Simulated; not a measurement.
# Ni4Sn2Dy4, a composed functional +U: a self-consistent calculation at fixed positions

Program: an electronic-structure code (development build), plane waves with its own PAW datasets. The cell is a known structure type with other elements put in, then strained and with its atoms displaced. It was generated, and needn't be a real material.

## Input

Lengths are in Å, energies in eV and positions fractional. Keys for the starting density, mixing and convergence are left out.

```yaml
crystal:
  lattice:
    - [7.718049, -0.099524, 0.026869]
    - [-0.099524, 7.709636, 0.084943]
    - [0.012984, 0.041048, 3.736121]
  atoms:
    - { symbol: Ni, position: [0.358226, 0.861619, 0.00891] }
    - { symbol: Ni, position: [0.132815, 0.379285, 0.009976] }
    - { symbol: Ni, position: [0.619072, 0.126279, 0.001565] }
    - { symbol: Ni, position: [0.846178, 0.619886, 0.030463] }
    - { symbol: Sn, position: [0.00206, 0.999667, 0.999353] }
    - { symbol: Sn, position: [0.504171, 0.489758, 0.025697] }
    - { symbol: Dy, position: [0.1731, 0.663227, 0.504765] }
    - { symbol: Dy, position: [0.316977, 0.166853, 0.536506] }
    - { symbol: Dy, position: [0.839417, 0.34967, 0.50673] }
    - { symbol: Dy, position: [0.664845, 0.823551, 0.48224] }
kpoints:
  mp_grid: { grid: [3, 3, 5], shift: [0.0, 0.0, 0.5] }
magnetization:
  spin_polarized: false
scf:
  occupations: { method: gaussian, width: 0.053 }
hamiltonian:
  pseudopotentials: { kind: paw }
  xc: { exchange: r2scan, correlation: pbe }
  hubbard:
    projectors: all-electron-ortho-atomic
    sites:
      - { species: Dy, l: f, u_eff: 4.82 }
      - { species: Ni, l: d, u_eff: 3.21 }
basis:
  ecutwfc: 500
```

## Result

- Free energy: -77894.1196 eV per cell, -7789.4120 eV per atom (its zero depends on the PAW datasets)
- Energy extrapolated to zero smearing: -77894.1094 eV per cell
- Valence electrons: 180
- k-points at the start of the run: 23
- Spin: not polarised

Electrons near each atom are the smooth valence density's integral over a sphere (radii in Å: Ni 1.38, Sn 1.40, Dy 1.40). The spheres may overlap, only waves up to 11 Å⁻¹ are summed, and the values aren't ionic charges.

| Atom | Electrons |
|---|---|
| Ni 1 | 17.52 |
| Ni 2 | 17.55 |
| Ni 3 | 17.45 |
| Ni 4 | 17.59 |
| Sn 5 | 12.19 |
| Sn 6 | 12.19 |
| Dy 7 | 17.89 |
| Dy 8 | 17.87 |
| Dy 9 | 17.89 |
| Dy 10 | 17.87 |

Eigenvalues of the Hubbard occupation matrices (for one spin):

- Ni 1 3d: 0.87 0.88 0.92 0.93 0.94
- Ni 2 3d: 0.86 0.89 0.92 0.93 0.94
- Ni 3 3d: 0.86 0.89 0.92 0.93 0.94
- Ni 4 3d: 0.87 0.88 0.92 0.93 0.94
- Dy 7 4f: 0.00 0.00 0.86 0.99 0.99 1.00 1.00
- Dy 8 4f: 0.00 0.00 0.86 0.99 1.00 1.00 1.00
- Dy 9 4f: 0.00 0.00 0.85 1.00 1.00 1.00 1.00
- Dy 10 4f: 0.00 0.00 0.86 0.99 1.00 1.00 1.00

Long-wave Fourier components of the smooth valence density, as its integral over the cell times exp(-iG·r), in electrons:

| h k l | d, Å | Re | Im |
|---|---|---|---|
| 1 0 0 | 7.716 | -0.65 | -1.78 |
| 0 1 0 | 7.706 | -4.77 | 1.37 |
| 1 -1 0 | 5.525 | -21.7 | -1.68 |
| 1 1 0 | 5.383 | -25.4 | -5.78 |
| 2 0 0 | 3.858 | -20.9 | -2.79 |
| 0 2 0 | 3.853 | -9.03 | 1.04 |
| 0 0 1 | 3.735 | 21.5 | -3.59 |
| 2 -1 0 | 3.486 | 4.44 | 4.28 |
| 1 -2 0 | 3.483 | 3.47 | 0.65 |
| 2 1 0 | 3.415 | 2.74 | -7.90 |
| 1 2 0 | 3.412 | 6.08 | 5.81 |
| 0 1 1 | 3.391 | 7.07 | 2.60 |
| 1 0 1 | 3.372 | 2.07 | 0.66 |
| 1 0 -1 | 3.352 | -8.18 | 0.79 |

A later search on this cell and these settings reached a state 1.7 meV per atom lower, so the state above isn't the ground state.
